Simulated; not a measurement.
# Ga4Ca4Zr4, LDA: a self-consistent calculation at fixed positions

Program: an electronic-structure code (development build), plane waves with its own PAW datasets. The cell is a known structure type with other elements put in, at an estimated volume. It was generated, and needn't be a real material.

## Input

Lengths are in Å, energies in eV and positions fractional. Keys for the starting density, mixing and convergence are left out.

```yaml
crystal:
  lattice:
    - [7.643616, 0.0, 0.0]
    - [0.0, 4.690917, 0.0]
    - [0.0, 0.0, 8.79093]
  atoms:
    - { symbol: Ga, position: [0.2619, 0.25, 0.3898] }
    - { symbol: Ga, position: [0.2381, 0.75, 0.8898] }
    - { symbol: Ga, position: [0.7619, 0.25, 0.1102] }
    - { symbol: Ga, position: [0.7381, 0.75, 0.6102] }
    - { symbol: Ca, position: [0.1507, 0.25, 0.0708] }
    - { symbol: Ca, position: [0.3493, 0.75, 0.5708] }
    - { symbol: Ca, position: [0.6507, 0.25, 0.4292] }
    - { symbol: Ca, position: [0.8493, 0.75, 0.9292] }
    - { symbol: Zr, position: [0.0215, 0.25, 0.6811] }
    - { symbol: Zr, position: [0.4785, 0.75, 0.1811] }
    - { symbol: Zr, position: [0.5215, 0.25, 0.8189] }
    - { symbol: Zr, position: [0.9785, 0.75, 0.3189] }
kpoints:
  mp_grid: { grid: [3, 4, 2], shift: [0.0, 0.5, 0.5] }
magnetization:
  spin_polarized: false
scf:
  occupations: { method: methfessel_paxton, width: 0.0296 }
  lower_state_search: "off"
hamiltonian:
  pseudopotentials: { kind: paw }
  xc: lda
basis:
  ecutwfc: 420
```

## Result

- Free energy: -38226.9680 eV per cell, -3185.5807 eV per atom (its zero depends on the PAW datasets)
- Energy extrapolated to zero smearing: -38226.9678 eV per cell
- Valence electrons: 140
- k-points at the start of the run: 4
- Spin: not polarised

Electrons near each atom are the smooth valence density's integral over a sphere (radii in Å: Ga 1.40, Ca 1.40, Zr 1.40). The spheres may overlap, only waves up to 11 Å⁻¹ are summed, and the values aren't ionic charges.

| Atom | Electrons |
|---|---|
| Ga 1 | 11.99 |
| Ga 2 | 11.99 |
| Ga 3 | 11.99 |
| Ga 4 | 11.99 |
| Ca 5 | 8.54 |
| Ca 6 | 8.54 |
| Ca 7 | 8.54 |
| Ca 8 | 8.54 |
| Zr 9 | 9.73 |
| Zr 10 | 9.73 |
| Zr 11 | 9.73 |
| Zr 12 | 9.73 |

Long-wave Fourier components of the smooth valence density, as its integral over the cell times exp(-iG·r), in electrons:

| h k l | d, Å | Re | Im |
|---|---|---|---|
| 1 0 1 | 5.768 | 4.02 | 0.00 |
| 1 0 -1 | 5.768 | 4.02 | 0.00 |
| 0 0 2 | 4.396 | 4.98 | 0.00 |
| 0 1 1 | 4.139 | -10.4 | 0.00 |
| 0 1 -1 | 4.139 | 10.4 | 0.00 |
| 2 0 0 | 3.822 | -20.7 | 0.00 |
| 1 0 2 | 3.810 | 20.3 | 0.00 |
| 1 0 -2 | 3.810 | -20.3 | 0.00 |
| 1 1 1 | 3.639 | 13.5 | 0.00 |
| 1 1 -1 | 3.639 | 13.5 | 0.00 |
| 1 -1 1 | 3.639 | -13.5 | 0.00 |
| 1 -1 -1 | 3.639 | -13.5 | 0.00 |
| 2 0 1 | 3.505 | 0.07 | 0.00 |
| 2 0 -1 | 3.505 | -0.07 | 0.00 |

This state isn't known to be the ground state.
